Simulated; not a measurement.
# In3Pt, a composed functional: a self-consistent calculation at fixed positions

Program: an electronic-structure code (development build), plane waves with its own PAW datasets. The cell is a known structure type with other elements put in, at an estimated volume. It was generated, and needn't be a real material.

## Input

Lengths are in Å, energies in eV and positions fractional. Keys for the starting density, mixing and convergence are left out.

```yaml
crystal:
  lattice:
    - [4.521389, 0.0, 0.0]
    - [0.0, 4.521389, 0.0]
    - [0.0, 0.0, 4.521389]
  atoms:
    - { symbol: In, position: [0.0, 0.5, 0.5] }
    - { symbol: In, position: [0.5, 0.0, 0.5] }
    - { symbol: In, position: [0.5, 0.5, 0.0] }
    - { symbol: Pt, position: [0.0, 0.0, 0.0] }
kpoints:
  mp_grid: { grid: [4, 4, 4], shift: [0.5, 0.5, 0.5] }
magnetization:
  spin_polarized: false
scf:
  occupations: { method: fermi_dirac, width: 0.0125 }
  lower_state_search: "off"
hamiltonian:
  pseudopotentials: { kind: paw }
  xc: { exchange: r2scan, correlation: pbesol }
basis:
  ecutwfc: 500
```

## Result

- Free energy: -29412.7841 eV per cell, -7353.1960 eV per atom (its zero depends on the PAW datasets)
- Energy extrapolated to zero smearing: -29412.7811 eV per cell
- Valence electrons: 57
- k-points at the start of the run: 4
- Spin: not polarised

Electrons near each atom are the smooth valence density's integral over a sphere (radii in Å: In 1.40, Pt 1.40). The spheres may overlap, only waves up to 11 Å⁻¹ are summed, and the values aren't ionic charges.

| Atom | Electrons |
|---|---|
| In 1 | 11.36 |
| In 2 | 11.36 |
| In 3 | 11.36 |
| Pt 4 | 16.83 |

Long-wave Fourier components of the smooth valence density, as its integral over the cell times exp(-iG·r), in electrons:

| h k l | d, Å | Re | Im |
|---|---|---|---|
| 0 0 1 | 4.521 | 4.47 | 0.00 |
| 0 1 0 | 4.521 | 4.47 | 0.00 |
| 1 0 0 | 4.521 | 4.47 | 0.00 |
| 0 1 1 | 3.197 | 3.63 | 0.00 |
| 0 1 -1 | 3.197 | 3.63 | 0.00 |
| 1 0 1 | 3.197 | 3.63 | 0.00 |
| 1 0 -1 | 3.197 | 3.63 | 0.00 |
| 1 1 0 | 3.197 | 3.63 | 0.00 |
| 1 -1 0 | 3.197 | 3.63 | 0.00 |
| 1 1 1 | 2.610 | 29.2 | 0.00 |
| 1 1 -1 | 2.610 | 29.2 | 0.00 |
| 1 -1 1 | 2.610 | 29.2 | 0.00 |
| 1 -1 -1 | 2.610 | 29.2 | 0.00 |
| 0 0 2 | 2.261 | 24.6 | 0.00 |

This state isn't known to be the ground state.
